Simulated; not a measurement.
# SeO2Ca2, PBE with spin-orbit coupling: a self-consistent calculation at fixed positions

Program: an electronic-structure code (development build), plane waves with its own PAW datasets. The cell is a known structure type with other elements put in, then strained and with its atoms displaced. It was generated, and needn't be a real material.

## Input

Lengths are in Å, energies in eV and positions fractional. Keys for the starting density, mixing and convergence are left out.

```yaml
crystal:
  lattice:
    - [0.003269, 3.818913, 0.0057]
    - [3.793667, 0.003269, -0.000786]
    - [1.89971, 1.90208, -6.01978]
  atoms:
    - { symbol: Se, position: [0.022361, 0.993653, 0.01329] }
    - { symbol: O, position: [0.232421, 0.819921, 0.503198] }
    - { symbol: O, position: [0.674115, 0.307842, 0.500548] }
    - { symbol: Ca, position: [0.359691, 0.32565, 0.315883] }
    - { symbol: Ca, position: [0.688458, 0.676118, 0.663352] }
kpoints:
  mp_grid: { grid: [5, 5, 3], shift: [0.5, 0.0, 0.5] }
magnetization:
  noncollinear: true
  spin_orbit: true
scf:
  occupations: { method: fermi_dirac, width: 0.0295 }
hamiltonian:
  pseudopotentials: { kind: paw_fr }
  xc: pbe
basis:
  ecutwfc: 420
```

## Result

- Free energy: -10240.3365 eV per cell, -2048.0673 eV per atom (its zero depends on the PAW datasets)
- Energy extrapolated to zero smearing: -10240.3230 eV per cell
- Valence electrons: 48
- k-points at the start of the run: 38
- Spin: spinor wavefunctions, with every site's spin moment under 0.01 μB

Electrons near each atom are the smooth valence density's integral over a sphere (radii in Å: Se 1.40, O 0.95, Ca 1.40). The spheres may overlap, only waves up to 11 Å⁻¹ are summed, and the values aren't ionic charges.

| Atom | Electrons |
|---|---|
| Se 1 | 14.76 |
| O 2 | 5.67 |
| O 3 | 5.67 |
| Ca 4 | 9.21 |
| Ca 5 | 9.01 |

Long-wave Fourier components of the smooth valence density, as its integral over the cell times exp(-iG·r), in electrons:

| h k l | d, Å | Re | Im |
|---|---|---|---|
| 0 0 1 | 6.022 | -4.85 | -1.58 |
| 1 0 0 | 3.643 | 3.65 | -1.25 |
| 1 0 1 | 3.637 | 6.82 | -1.58 |
| 0 1 1 | 3.619 | 4.07 | -0.78 |
| 0 1 0 | 3.618 | 6.55 | 0.38 |
| 0 0 2 | 3.011 | 13.2 | -2.90 |
| 1 0 -1 | 2.771 | 22.1 | -2.43 |
| 1 0 2 | 2.763 | 18.7 | -3.75 |
| 0 1 2 | 2.758 | 21.0 | -0.17 |
| 0 1 -1 | 2.757 | 20.5 | 0.57 |
| 1 1 1 | 2.694 | 12.0 | -1.80 |
| 1 -1 0 | 2.689 | 13.7 | -8.61 |
| 1 1 0 | 2.461 | 11.9 | -0.95 |
| 1 -1 -1 | 2.458 | 11.4 | 4.92 |

A later search on this cell and these settings reached a state 28 meV per atom lower, so the state above isn't the ground state.
